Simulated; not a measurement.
# HoAg2, r2SCAN +U: a self-consistent calculation at fixed positions

Program: an electronic-structure code (development build), plane waves with its own PAW datasets. The cell is a known structure type with other elements put in, then strained and with its atoms displaced. It was generated, and needn't be a real material.

## Input

Lengths are in Å, energies in eV and positions fractional. Keys for the starting density, mixing and convergence are left out.

```yaml
crystal:
  lattice:
    - [0.001742, 3.530839, 0.00121]
    - [3.535934, 0.001742, -0.001632]
    - [1.770873, 1.764782, -4.394971]
  atoms:
    - { symbol: Ho, position: [0.954418, 0.00891, 0.992314] }
    - { symbol: Ag, position: [0.247671, 0.303512, 0.355421] }
    - { symbol: Ag, position: [0.649368, 0.675399, 0.65833] }
kpoints:
  mp_grid: { grid: [6, 6, 4], shift: [0.5, 0.5, 0.5] }
magnetization:
  spin_polarized: false
scf:
  occupations: { method: fermi_dirac }
hamiltonian:
  pseudopotentials: { kind: paw }
  xc: r2scan
  hubbard:
    projectors: all-electron-ortho-atomic
    sites: [{ species: Ho, l: f, u_eff: 7.18 }]
basis:
  ecutwfc: 500
```

## Result

- Free energy: -26534.5517 eV per cell, -8844.8506 eV per atom (its zero depends on the PAW datasets)
- Energy extrapolated to zero smearing: -26534.5236 eV per cell
- Valence electrons: 59
- k-points at the start of the run: 72
- Spin: not polarised

Electrons near each atom are the smooth valence density's integral over a sphere (radii in Å: Ho 1.40, Ag 1.40). The spheres may overlap, only waves up to 11 Å⁻¹ are summed, and the values aren't ionic charges.

| Atom | Electrons |
|---|---|
| Ho 1 | 18.97 |
| Ag 2 | 18.32 |
| Ag 3 | 18.34 |

Eigenvalues of the Hubbard occupation matrices (for one spin):

- Ho 1 4f: 0.01 0.07 1.00 1.00 1.00 1.00 1.00

Long-wave Fourier components of the smooth valence density, as its integral over the cell times exp(-iG·r), in electrons:

| h k l | d, Å | Re | Im |
|---|---|---|---|
| 0 0 1 | 4.395 | -1.47 | 1.58 |
| 0 1 1 | 3.281 | 0.17 | -0.43 |
| 0 1 0 | 3.279 | 3.68 | -1.50 |
| 1 0 0 | 3.277 | 5.89 | 1.41 |
| 1 0 1 | 3.276 | -2.08 | 0.21 |
| 1 1 1 | 2.500 | 30.9 | 10.3 |
| 1 -1 0 | 2.497 | 31.7 | 9.37 |
| 0 1 2 | 2.257 | 29.9 | 0.03 |
| 1 0 -1 | 2.256 | 27.5 | 9.10 |
| 0 1 -1 | 2.255 | 29.3 | 0.97 |
| 1 0 2 | 2.254 | 28.5 | 8.47 |
| 0 0 2 | 2.197 | 4.12 | 1.54 |
| 1 1 2 | 2.173 | 3.18 | 1.25 |
| 1 1 0 | 2.173 | -2.97 | -2.98 |

This state isn't known to be the ground state.
